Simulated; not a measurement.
# LuAl8Fe4, PBEsol: a self-consistent calculation at fixed positions

Program: an electronic-structure code (development build), plane waves with its own PAW datasets. The cell is disordered. It was generated, and needn't be a real material.

## Input

Lengths are in Å, energies in eV and positions fractional. Keys for the starting density, mixing and convergence are left out.

```yaml
crystal:
  lattice:
    - [5.807654, 0.31249, 0.050534]
    - [0.96163, 5.505733, -0.528283]
    - [0.588191, -0.190028, 6.49801]
  atoms:
    - { symbol: Lu, position: [0.423632, 0.784408, 0.519276] }
    - { symbol: Al, position: [0.805112, 0.09941, 0.885631] }
    - { symbol: Al, position: [0.376088, 0.367491, 0.705019] }
    - { symbol: Al, position: [0.058674, 0.960147, 0.241008] }
    - { symbol: Al, position: [0.728104, 0.500069, 0.765961] }
    - { symbol: Al, position: [0.064027, 0.252299, 0.537384] }
    - { symbol: Al, position: [0.70942, 0.119678, 0.479633] }
    - { symbol: Al, position: [0.944716, 0.763573, 0.605071] }
    - { symbol: Al, position: [0.042429, 0.621893, 0.932359] }
    - { symbol: Fe, position: [0.227431, 0.093969, 0.925439] }
    - { symbol: Fe, position: [0.761267, 0.395945, 0.207318] }
    - { symbol: Fe, position: [0.447838, 0.714828, 0.071162] }
    - { symbol: Fe, position: [0.154482, 0.513509, 0.27283] }
kpoints:
  mp_grid: { grid: [3, 4, 3], shift: [0.0, 0.0, 0.0] }
magnetization:
  spin_polarized: false
scf:
  occupations: { method: fermi_dirac }
  lower_state_search: "off"
hamiltonian:
  pseudopotentials: { kind: paw }
  xc: pbesol
basis:
  ecutwfc: 420
```

## Result

- Free energy: -36595.0363 eV per cell, -2815.0028 eV per atom (its zero depends on the PAW datasets)
- Energy extrapolated to zero smearing: -36594.7509 eV per cell
- Valence electrons: 113
- k-points at the start of the run: 19
- Spin: not polarised

Electrons near each atom are the smooth valence density's integral over a sphere (radii in Å: Lu 1.40, Al 1.40, Fe 1.40). The spheres may overlap, only waves up to 11 Å⁻¹ are summed, and the values aren't ionic charges.

| Atom | Electrons |
|---|---|
| Lu 1 | 23.08 |
| Al 2 | 2.31 |
| Al 3 | 2.61 |
| Al 4 | 2.57 |
| Al 5 | 2.76 |
| Al 6 | 2.62 |
| Al 7 | 2.63 |
| Al 8 | 2.64 |
| Al 9 | 2.44 |
| Fe 10 | 15.59 |
| Fe 11 | 15.53 |
| Fe 12 | 15.61 |
| Fe 13 | 15.70 |

Long-wave Fourier components of the smooth valence density, as its integral over the cell times exp(-iG·r), in electrons:

| h k l | d, Å | Re | Im |
|---|---|---|---|
| 0 0 1 | 6.439 | 3.18 | -20.0 |
| 1 0 0 | 5.626 | -16.2 | -23.7 |
| 0 1 0 | 5.425 | -11.9 | 17.8 |
| 1 0 1 | 4.525 | 12.9 | -6.33 |
| 1 1 0 | 4.466 | 9.16 | -40.0 |
| 0 1 -1 | 4.449 | 0.31 | -42.5 |
| 1 0 -1 | 3.997 | 1.41 | 3.03 |
| 0 1 1 | 3.902 | 1.82 | 11.7 |
| 1 1 -1 | 3.687 | -3.16 | 0.17 |
| 1 1 1 | 3.653 | 1.62 | -12.2 |
| 1 -1 0 | 3.513 | -20.5 | 17.2 |
| 1 -1 1 | 3.321 | 24.2 | 3.13 |
| 0 0 2 | 3.220 | 10.1 | -6.71 |
| 1 0 2 | 2.958 | -14.4 | -2.29 |

This state isn't known to be the ground state.
